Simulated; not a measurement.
# Ir2Ti6, r2SCAN with spin-orbit coupling: a self-consistent calculation at fixed positions

Program: an electronic-structure code (development build), plane waves with its own PAW datasets. The cell is a known structure type with other elements put in, at an estimated volume. It was generated, and needn't be a real material.

## Input

Lengths are in Å, energies in eV and positions fractional. Keys for the starting density, mixing and convergence are left out.

```yaml
crystal:
  lattice:
    - [4.917542, 0.0, 0.0]
    - [0.0, 4.917542, 0.0]
    - [0.0, 0.0, 4.917542]
  atoms:
    - { symbol: Ir, position: [0.0, 0.0, 0.0], spin: 1, spin_axis: [0.0, 0.0, 1.0] }
    - { symbol: Ir, position: [0.5, 0.5, 0.5], spin: -1, spin_axis: [0.0, 0.0, 1.0] }
    - { symbol: Ti, position: [0.25, 0.0, 0.5], spin: 1, spin_axis: [0.0, 0.0, 1.0] }
    - { symbol: Ti, position: [0.5, 0.75, 0.0], spin: -1, spin_axis: [0.0, 0.0, 1.0] }
    - { symbol: Ti, position: [0.75, 0.0, 0.5], spin: 1, spin_axis: [0.0, 0.0, 1.0] }
    - { symbol: Ti, position: [0.5, 0.25, 0.0], spin: -1, spin_axis: [0.0, 0.0, 1.0] }
    - { symbol: Ti, position: [0.0, 0.5, 0.75], spin: 1, spin_axis: [0.0, 0.0, 1.0] }
    - { symbol: Ti, position: [0.0, 0.5, 0.25], spin: -1, spin_axis: [0.0, 0.0, 1.0] }
kpoints:
  mp_grid: { grid: [4, 4, 4], shift: [0.5, 0.5, 0.5] }
magnetization:
  noncollinear: true
  spin_orbit: true
scf:
  occupations: { method: fermi_dirac, width: 0.0219 }
hamiltonian:
  pseudopotentials: { kind: paw_fr }
  xc: r2scan
basis:
  ecutwfc: 500
```

## Result

- Free energy: -38874.3432 eV per cell, -4859.2929 eV per atom (its zero depends on the PAW datasets)
- Energy extrapolated to zero smearing: -38874.3403 eV per cell
- Valence electrons: 106
- k-points at the start of the run: 64 (the crystal's symmetry wasn't imposed)
- Spin: spinor wavefunctions
- Total spin moment of the cell: about (0.0, 0.0, -0.3) μB

Electrons near each atom are the smooth valence density's integral over a sphere (radii in Å: Ir 1.40, Ti 1.40). The spheres may overlap, only waves up to 11 Å⁻¹ are summed, and the values aren't ionic charges. The spin moments are the program's own, under a smooth weight round each atom that overlaps its neighbours', so an atom can show some of a neighbour's spin and they needn't add up to the total.

| Atom | Electrons | Spin moment (x, y, z), μB |
|---|---|---|
| Ir 1 | 16.22 | 0.00, 0.00, 0.00 |
| Ir 2 | 16.22 | 0.00, 0.00, 0.00 |
| Ti 3 | 11.23 | 0.00, 0.00, 0.29 |
| Ti 4 | 11.24 | 0.00, 0.00, -0.20 |
| Ti 5 | 11.23 | 0.00, 0.00, 0.29 |
| Ti 6 | 11.24 | 0.00, 0.00, -0.20 |
| Ti 7 | 11.24 | 0.00, 0.00, -0.21 |
| Ti 8 | 11.24 | 0.00, 0.00, -0.21 |

Long-wave Fourier components of the smooth valence density, as its integral over the cell times exp(-iG·r), in electrons:

| h k l | d, Å | Re | Im |
|---|---|---|---|
| 0 1 1 | 3.477 | 6.38 | 0.00 |
| 0 1 -1 | 3.477 | 6.38 | 0.00 |
| 1 0 1 | 3.477 | 6.38 | 0.00 |
| 1 0 -1 | 3.477 | 6.38 | 0.00 |
| 1 1 0 | 3.477 | 6.38 | 0.00 |
| 1 -1 0 | 3.477 | 6.38 | 0.00 |
| 0 0 2 | 2.459 | 28.0 | 0.00 |
| 0 2 0 | 2.459 | 28.0 | 0.00 |
| 2 0 0 | 2.459 | 28.0 | 0.00 |
| 0 1 2 | 2.199 | 21.5 | 0.00 |
| 0 1 -2 | 2.199 | 21.5 | 0.00 |
| 0 2 1 | 2.199 | -21.5 | 0.00 |
| 0 2 -1 | 2.199 | -21.5 | 0.00 |
| 1 0 2 | 2.199 | -21.5 | 0.00 |

This state isn't known to be the ground state.
